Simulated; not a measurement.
# Ba2YO6Re, PBEsol: a self-consistent calculation at fixed positions

Program: an electronic-structure code (development build), plane waves with its own PAW datasets. The cell is strained, with displaced atoms. It was generated, and needn't be a real material.

## Input

Lengths are in Å, energies in eV and positions fractional. Keys for the starting density, mixing and convergence are left out.

```yaml
crystal:
  lattice:
    - [0.098464, 4.162113, 4.157314]
    - [4.200183, 0.069789, 4.185989]
    - [4.175806, 4.16641, 0.094167]
  atoms:
    - { symbol: Ba, position: [0.255043, 0.256193, 0.249054] }
    - { symbol: Ba, position: [0.758289, 0.727954, 0.759455] }
    - { symbol: "Y", position: [0.508564, 0.498893, 0.491678] }
    - { symbol: O, position: [0.730456, 0.25228, 0.263418] }
    - { symbol: O, position: [0.244253, 0.750239, 0.252823] }
    - { symbol: O, position: [0.258484, 0.769086, 0.735919] }
    - { symbol: O, position: [0.744311, 0.246159, 0.747293] }
    - { symbol: O, position: [0.241403, 0.246874, 0.752881] }
    - { symbol: O, position: [0.755589, 0.738112, 0.261134] }
    - { symbol: Re, position: [0.005186, 0.983286, 0.99796] }
kpoints:
  mp_grid: { grid: [4, 4, 4], shift: [0.5, 0.0, 0.0] }
magnetization:
  spin_polarized: false
scf:
  occupations: { method: fermi_dirac }
  lower_state_search: "off"
hamiltonian:
  pseudopotentials: { kind: paw }
  xc: pbesol
basis:
  ecutwfc: 420
```

## Result

- Free energy: -29632.4621 eV per cell, -2963.2462 eV per atom (its zero depends on the PAW datasets)
- Energy extrapolated to zero smearing: -29632.3682 eV per cell
- Valence electrons: 82
- k-points at the start of the run: 32
- Spin: not polarised

Electrons near each atom are the smooth valence density's integral over a sphere (radii in Å: Ba 1.40, Y 1.40, O 0.95, Re 1.40). The spheres may overlap, only waves up to 11 Å⁻¹ are summed, and the values aren't ionic charges.

| Atom | Electrons |
|---|---|
| Ba 1 | 7.39 |
| Ba 2 | 7.39 |
| Y 3 | 9.99 |
| O 4 | 5.69 |
| O 5 | 5.69 |
| O 6 | 5.70 |
| O 7 | 5.68 |
| O 8 | 5.66 |
| O 9 | 5.72 |
| Re 10 | 13.79 |

Long-wave Fourier components of the smooth valence density, as its integral over the cell times exp(-iG·r), in electrons:

| h k l | d, Å | Re | Im |
|---|---|---|---|
| 1 1 1 | 4.871 | 4.74 | 0.84 |
| 0 1 0 | 4.763 | 2.67 | 0.94 |
| 0 0 1 | 4.725 | 2.41 | -0.28 |
| 1 0 0 | 4.719 | 3.06 | 0.06 |
| 0 1 1 | 4.137 | 17.2 | 2.24 |
| 1 0 1 | 4.128 | 17.2 | 0.18 |
| 1 1 0 | 4.123 | 17.1 | -0.10 |
| 1 2 1 | 2.964 | 10.9 | 2.63 |
| 1 1 2 | 2.948 | 10.8 | 0.34 |
| 2 1 1 | 2.940 | 10.8 | -1.14 |
| 1 -1 0 | 2.897 | 10.4 | -3.41 |
| 0 1 -1 | 2.895 | 10.3 | -0.55 |
| 1 0 -1 | 2.878 | 10.5 | -1.43 |
| 1 2 2 | 2.530 | 1.36 | 1.10 |

This state isn't known to be the ground state.
